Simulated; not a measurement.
# Ni4Sb4Se3, PBE: a self-consistent calculation at fixed positions

Program: an electronic-structure code (development build), plane waves with its own PAW datasets. The cell is a crystal's, with a point defect. It was generated, and needn't be a real material.

## Input

Lengths are in Å, energies in eV and positions fractional. Keys for the starting density, mixing and convergence are left out.

```yaml
crystal:
  lattice:
    - [6.193422, -0.043642, -0.019451]
    - [-0.043642, 6.206549, 0.002563]
    - [-0.019451, 0.002563, 6.220728]
  atoms:
    - { symbol: Ni, position: [0.984934, 0.982592, 0.00983] }
    - { symbol: Ni, position: [0.530182, 0.017736, 0.465059] }
    - { symbol: Ni, position: [0.496473, 0.498117, 0.016604] }
    - { symbol: Ni, position: [0.019792, 0.477133, 0.502648] }
    - { symbol: Sb, position: [0.628779, 0.636838, 0.624453] }
    - { symbol: Sb, position: [0.877936, 0.36005, 0.099835] }
    - { symbol: Sb, position: [0.110941, 0.874426, 0.352949] }
    - { symbol: Sb, position: [0.369074, 0.119588, 0.880949] }
    - { symbol: Se, position: [0.097435, 0.604942, 0.865236] }
    - { symbol: Se, position: [0.871559, 0.113543, 0.624477] }
    - { symbol: Se, position: [0.617233, 0.874025, 0.126297] }
kpoints:
  mp_grid: { grid: [3, 3, 3], shift: [0.5, 0.0, 0.5] }
magnetization:
  spin_polarized: false
scf:
  occupations: { method: fermi_dirac }
  lower_state_search: "off"
hamiltonian:
  pseudopotentials: { kind: paw }
  xc: pbe
basis:
  ecutwfc: 420
```

## Result

- Free energy: -65704.4038 eV per cell, -5973.1276 eV per atom (its zero depends on the PAW datasets)
- Energy extrapolated to zero smearing: -65704.2955 eV per cell
- Valence electrons: 180
- k-points at the start of the run: 14
- Spin: not polarised

Electrons near each atom are the smooth valence density's integral over a sphere (radii in Å: Ni 1.38, Sb 1.40, Se 1.40). The spheres may overlap, only waves up to 11 Å⁻¹ are summed, and the values aren't ionic charges.

| Atom | Electrons |
|---|---|
| Ni 1 | 17.83 |
| Ni 2 | 17.55 |
| Ni 3 | 17.48 |
| Ni 4 | 17.47 |
| Sb 5 | 12.91 |
| Sb 6 | 13.15 |
| Sb 7 | 13.07 |
| Sb 8 | 13.02 |
| Se 9 | 15.07 |
| Se 10 | 15.03 |
| Se 11 | 15.09 |

Long-wave Fourier components of the smooth valence density, as its integral over the cell times exp(-iG·r), in electrons:

| h k l | d, Å | Re | Im |
|---|---|---|---|
| 0 0 1 | 6.221 | 12.7 | 4.51 |
| 0 1 0 | 6.206 | 11.5 | 7.18 |
| 1 0 0 | 6.193 | 12.7 | 14.6 |
| 1 -1 0 | 4.415 | -11.3 | 9.99 |
| 1 0 -1 | 4.403 | -10.1 | -9.54 |
| 0 1 1 | 4.395 | 0.41 | -12.4 |
| 0 1 -1 | 4.392 | -13.4 | 11.7 |
| 1 0 1 | 4.375 | -0.73 | -3.40 |
| 1 1 0 | 4.353 | -3.75 | -1.30 |
| 1 -1 -1 | 3.609 | 33.5 | -11.0 |
| 1 -1 1 | 3.592 | 33.2 | -1.74 |
| 1 1 -1 | 3.573 | 32.3 | 4.97 |
| 1 1 1 | 3.560 | 19.7 | 2.50 |
| 0 0 2 | 3.110 | 53.3 | -10.2 |

This state isn't known to be the ground state.
